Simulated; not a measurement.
# O4Pd4, a composed functional: a self-consistent calculation at fixed positions

Program: an electronic-structure code (development build), plane waves with its own PAW datasets. The cell is strained, with displaced atoms. It was generated, and needn't be a real material.

## Input

Lengths are in Å, energies in eV and positions fractional. Keys for the starting density, mixing and convergence are left out.

```yaml
crystal:
  lattice:
    - [6.102558, 0.035677, -0.011848]
    - [0.017838, 3.01382, 0.002901]
    - [3.040863, 0.022939, 5.282948]
  atoms:
    - { symbol: O, position: [0.401366, 0.002588, 0.254199] }
    - { symbol: O, position: [0.892571, 0.03555, 0.232824] }
    - { symbol: O, position: [0.11665, 0.998924, 0.738107] }
    - { symbol: O, position: [0.601364, 0.943709, 0.757911] }
    - { symbol: Pd, position: [0.270276, 0.020045, 0.991189], spin: 1.0 }
    - { symbol: Pd, position: [0.739851, 0.979575, 0.961369], spin: 1.0 }
    - { symbol: Pd, position: [0.234508, 0.442245, 0.491825], spin: 1.0 }
    - { symbol: Pd, position: [0.761701, 0.475689, 0.489125], spin: 1.0 }
kpoints:
  mp_grid: { grid: [4, 6, 4], shift: [0.5, 0.0, 0.5] }
magnetization:
  spin_polarized: true
scf:
  occupations: { method: fermi_dirac }
hamiltonian:
  pseudopotentials: { kind: paw }
  xc:
    exchange: { pbe: { weight: 1.0, kappa: 0.614, mu: 0.2549 } }
    correlation: pbe
basis:
  ecutwfc: 420
```

## Result

- Free energy: -30240.0049 eV per cell, -3780.0006 eV per atom (its zero depends on the PAW datasets)
- Energy extrapolated to zero smearing: -30239.9694 eV per cell
- Valence electrons: 96
- k-points at the start of the run: 48
- Spin: collinear, with every site's spin moment under 0.01 μB

Electrons near each atom are the smooth valence density's integral over a sphere (radii in Å: O 0.95, Pd 1.40). The spheres may overlap, only waves up to 11 Å⁻¹ are summed, and the values aren't ionic charges.

| Atom | Electrons |
|---|---|
| O 1 | 5.76 |
| O 2 | 5.66 |
| O 3 | 5.72 |
| O 4 | 5.87 |
| Pd 5 | 17.75 |
| Pd 6 | 17.87 |
| Pd 7 | 17.91 |
| Pd 8 | 17.59 |

Long-wave Fourier components of the smooth valence density, as the integral over the cell of the density times exp(-iG·r), in electrons:

| h k l | d, Å | Re | Im |
|---|---|---|---|
| 1 0 0 | 5.295 | -0.79 | -0.04 |
| 0 0 1 | 5.289 | -0.12 | 2.68 |
| 1 0 1 | 5.277 | -7.39 | -0.09 |
| 1 0 -1 | 3.058 | -2.71 | 0.91 |
| 2 0 1 | 3.051 | 17.5 | -0.21 |
| 1 0 2 | 3.048 | -4.23 | -3.09 |
| 0 1 0 | 3.014 | 17.5 | -5.39 |
| 2 0 0 | 2.647 | -37.1 | 0.71 |
| 0 0 2 | 2.644 | 24.5 | 7.70 |
| 2 0 2 | 2.638 | -42.2 | -7.30 |
| 1 1 1 | 2.630 | -1.71 | -0.12 |
| 1 1 0 | 2.630 | -8.83 | -2.99 |
| 0 1 1 | 2.621 | 37.2 | 9.23 |
| 0 1 -1 | 2.616 | 42.8 | 1.18 |

This state isn't known to be the ground state.
